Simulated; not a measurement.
# Bi2O4ClPr, a composed functional: a self-consistent calculation at fixed positions

Program: an electronic-structure code (development build), plane waves with its own PAW datasets. The cell is a known structure type with other elements put in, at an estimated volume. It was generated, and needn't be a real material.

## Input

Lengths are in Å, energies in eV and positions fractional. Keys for the starting density, mixing and convergence are left out.

```yaml
crystal:
  lattice:
    - [3.856478, 0.0, 0.0]
    - [0.0, 3.856478, 0.0]
    - [0.0, 0.0, 8.877522]
  atoms:
    - { symbol: Bi, position: [0.5, 0.5, 0.7176] }
    - { symbol: Bi, position: [0.5, 0.5, 0.2824] }
    - { symbol: O, position: [0.5, 0.0, 0.843] }
    - { symbol: O, position: [0.0, 0.5, 0.843] }
    - { symbol: O, position: [0.5, 0.0, 0.157] }
    - { symbol: O, position: [0.0, 0.5, 0.157] }
    - { symbol: Cl, position: [0.0, 0.0, 0.5] }
    - { symbol: Pr, position: [0.0, 0.0, 0.0] }
kpoints:
  mp_grid: { grid: [5, 5, 2], shift: [0.5, 0.5, 0.0] }
magnetization:
  spin_polarized: false
scf:
  occupations: { method: fermi_dirac, width: 0.1275 }
  lower_state_search: standard
hamiltonian:
  pseudopotentials: { kind: paw }
  xc: { exchange: r2scan, correlation: pbe }
basis:
  ecutwfc: 500
```

## Result

- Free energy: -35130.2605 eV per cell, -4391.2826 eV per atom (its zero depends on the PAW datasets)
- Energy extrapolated to zero smearing: -35130.0522 eV per cell
- Valence electrons: 74
- k-points at the start of the run: 26 (the crystal's symmetry wasn't imposed)
- Spin: not polarised

Electrons near each atom are the smooth valence density's integral over a sphere (radii in Å: Bi 1.40, O 0.95, Cl 1.28, Pr 1.40). The spheres may overlap, only waves up to 11 Å⁻¹ are summed, and the values aren't ionic charges.

| Atom | Electrons |
|---|---|
| Bi 1 | 12.71 |
| Bi 2 | 12.71 |
| O 3 | 5.77 |
| O 4 | 5.77 |
| O 5 | 5.77 |
| O 6 | 5.77 |
| Cl 7 | 6.23 |
| Pr 8 | 10.50 |

Long-wave Fourier components of the smooth valence density, as its integral over the cell times exp(-iG·r), in electrons:

| h k l | d, Å | Re | Im |
|---|---|---|---|
| 0 0 1 | 8.877 | 12.4 | 0.00 |
| 0 0 2 | 4.439 | -14.3 | 0.00 |
| 0 1 0 | 3.857 | -7.20 | 0.00 |
| 1 0 0 | 3.857 | -7.20 | 0.00 |
| 0 1 1 | 3.537 | 6.38 | 0.00 |
| 0 1 -1 | 3.537 | 6.38 | 0.00 |
| 1 0 1 | 3.537 | 6.38 | 0.00 |
| 1 0 -1 | 3.537 | 6.38 | 0.00 |
| 0 0 3 | 2.959 | -6.87 | 0.00 |
| 0 1 2 | 2.911 | 22.7 | 0.00 |
| 0 1 -2 | 2.911 | 22.7 | 0.00 |
| 1 0 2 | 2.911 | 22.7 | 0.00 |
| 1 0 -2 | 2.911 | 22.7 | 0.00 |
| 1 1 0 | 2.727 | 4.97 | 0.00 |

This state isn't known to be the ground state.
